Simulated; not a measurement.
# Ga10Y5, a composed functional: a self-consistent calculation at fixed positions

Program: an electronic-structure code (development build), plane waves with its own PAW datasets. The cell is a slab in vacuum. It was generated, and needn't be a real material.

## Input

Lengths are in Å, energies in eV and positions fractional. Keys for the starting density, mixing and convergence are left out.

```yaml
crystal:
  lattice:
    - [4.407713, 0.0, 0.0]
    - [-2.217063, -3.598193, 0.0]
    - [0.0, 0.0, 36.01414785]
  atoms:
    - { symbol: Ga, position: [0.661418, 0.29858, 0.23989996] }
    - { symbol: Ga, position: [0.696284, 0.34553, 0.35660463] }
    - { symbol: Ga, position: [0.729932, 0.324552, 0.47091945] }
    - { symbol: Ga, position: [0.697608, 0.363791, 0.58990037] }
    - { symbol: Ga, position: [0.764242, 0.372602, 0.70785099] }
    - { symbol: Ga, position: [0.34188, 0.691699, 0.23601836] }
    - { symbol: Ga, position: [0.359506, 0.673616, 0.35838126] }
    - { symbol: Ga, position: [0.32805, 0.661394, 0.46899196] }
    - { symbol: Ga, position: [0.461185, 0.817095, 0.58629653] }
    - { symbol: Ga, position: [0.417947, 0.699488, 0.70579038] }
    - { symbol: "Y", position: [0.017875, 0.025383, 0.29735112] }
    - { symbol: "Y", position: [0.017588, 0.975576, 0.41323047] }
    - { symbol: "Y", position: [0.080897, 0.055912, 0.52819578] }
    - { symbol: "Y", position: [0.10627, 0.03257, 0.65010166] }
    - { symbol: "Y", position: [0.103762, 0.114992, 0.76398164] }
kpoints:
  mp_grid: { grid: [5, 5, 1], shift: [0.0, 0.5, 0.0] }
magnetization:
  spin_polarized: false
scf:
  occupations: { method: fermi_dirac }
  lower_state_search: "off"
hamiltonian:
  pseudopotentials: { kind: paw }
  xc:
    exchange: { pbe: { weight: 1.0, kappa: 1.132, mu: 0.1779 } }
    correlation: { pbe: { weight: 1.0, beta: 0.0858 } }
efield:
  axis: 3
  dipole_correction: true
basis:
  ecutwfc: 420
```

## Result

- Free energy: -56725.4420 eV per cell, -3781.6961 eV per atom (its zero depends on the PAW datasets)
- Energy extrapolated to zero smearing: -56725.2838 eV per cell
- Valence electrons: 185
- k-points at the start of the run: 13
- Spin: not polarised

Electrons near each atom are the smooth valence density's integral over a sphere (radii in Å: Ga 1.40, Y 1.40). The spheres may overlap, only waves up to 11 Å⁻¹ are summed, and the values aren't ionic charges.

| Atom | Electrons |
|---|---|
| Ga 1 | 12.17 |
| Ga 2 | 12.22 |
| Ga 3 | 12.25 |
| Ga 4 | 12.47 |
| Ga 5 | 12.22 |
| Ga 6 | 12.15 |
| Ga 7 | 12.21 |
| Ga 8 | 12.26 |
| Ga 9 | 12.43 |
| Ga 10 | 12.22 |
| Y 11 | 8.73 |
| Y 12 | 8.82 |
| Y 13 | 8.76 |
| Y 14 | 8.77 |
| Y 15 | 8.70 |

Long-wave Fourier components of the smooth valence density, as its integral over the cell times exp(-iG·r), in electrons:

| h k l | d, Å | Re | Im |
|---|---|---|---|
| 0 0 1 | 36.014 | -97.5 | -6.80 |
| 0 0 2 | 18.007 | -25.3 | -2.13 |
| 0 0 3 | 12.005 | 23.3 | 2.32 |
| 0 0 4 | 9.004 | 22.7 | 10.9 |
| 0 0 5 | 7.203 | -3.62 | -2.69 |
| 0 0 6 | 6.002 | -21.4 | -17.5 |
| 0 0 7 | 5.145 | -2.84 | -5.24 |
| 0 0 8 | 4.502 | 15.9 | 57.5 |
| 0 0 9 | 4.002 | 5.62 | -62.3 |
| 1 -1 0 | 3.765 | -26.0 | 2.67 |
| 1 0 0 | 3.753 | -19.1 | 2.78 |
| 1 -1 1 | 3.744 | 15.1 | 9.99 |
| 1 -1 -1 | 3.744 | 13.8 | -9.97 |
| 1 0 1 | 3.732 | 8.54 | 2.15 |

This state isn't known to be the ground state.
